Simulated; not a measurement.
# V2O2, PBE +U: a self-consistent calculation at fixed positions

Program: an electronic-structure code (development build), plane waves with its own PAW datasets. The cell is a known structure type with other elements put in, at an estimated volume. It was generated, and needn't be a real material.

## Input

Lengths are in Å, energies in eV and positions fractional. Keys for the starting density, mixing and convergence are left out.

```yaml
crystal:
  lattice:
    - [4.36121795, 2.18060898, 2.18060898]
    - [2.18060898, 4.36121795, 2.18060898]
    - [2.18060898, 2.18060898, 4.36121795]
  atoms:
    - { symbol: V, position: [0.0, 0.0, 0.0], spin: 3.0 }
    - { symbol: V, position: [0.5, 0.5, 0.5], spin: -3.0 }
    - { symbol: O, position: [0.25, 0.25, 0.25] }
    - { symbol: O, position: [0.75, 0.75, 0.75] }
kpoints:
  mp_grid: { grid: [7, 7, 7], shift: [0.0, 0.0, 0.0] }
magnetization:
  spin_polarized: true
scf:
  occupations: { method: fermi_dirac, width: 0.0165 }
hamiltonian:
  pseudopotentials: { kind: paw }
  xc: pbe
  hubbard:
    projectors: all-electron-ortho-atomic
    sites: [{ species: V, l: d, u_eff: 2.59 }]
basis:
  ecutwfc: 420
```

## Result

- Free energy: -6958.8554 eV per cell, -1739.7139 eV per atom (its zero depends on the PAW datasets)
- Energy extrapolated to zero smearing: -6958.8554 eV per cell
- Valence electrons: 38
- k-points at the start of the run: 44
- Spin: collinear
- Total spin moment of the cell: about 0.0 μB

Electrons near each atom are the smooth valence density's integral over a sphere (radii in Å: V 1.40, O 0.95). The spheres may overlap, only waves up to 11 Å⁻¹ are summed, and the values aren't ionic charges. The spin moments are the program's own, from other spheres that don't overlap.

| Atom | Electrons | Spin moment, μB |
|---|---|---|
| V 1 | 12.28 | 2.24 |
| V 2 | 12.28 | -2.24 |
| O 3 | 5.75 | 0.00 |
| O 4 | 5.75 | 0.00 |

Long-wave Fourier components of the smooth valence density, as its integral over the cell times exp(-iG·r), in electrons:

| h k l | d, Å | Re | Im |
|---|---|---|---|
| 2 2 2 | 2.518 | 6.84 | 0.00 |
| 0 1 1 | 2.518 | 6.82 | 0.00 |
| 1 0 1 | 2.518 | 6.82 | 0.00 |
| 1 1 0 | 2.518 | 6.82 | 0.00 |
| 2 1 1 | 2.181 | 19.6 | 0.00 |
| 1 1 2 | 2.181 | 19.6 | 0.00 |
| 1 2 1 | 2.181 | 19.6 | 0.00 |
| 3 2 3 | 1.542 | 11.9 | 0.00 |
| 3 3 2 | 1.542 | 11.9 | 0.00 |
| 2 3 3 | 1.542 | 11.9 | 0.00 |
| 1 0 -1 | 1.542 | 11.8 | 0.00 |
| 1 -1 0 | 1.542 | 11.8 | 0.00 |
| 0 1 -1 | 1.542 | 11.8 | 0.00 |
| 4 3 3 | 1.315 | 3.17 | 0.00 |

This state isn't known to be the ground state.
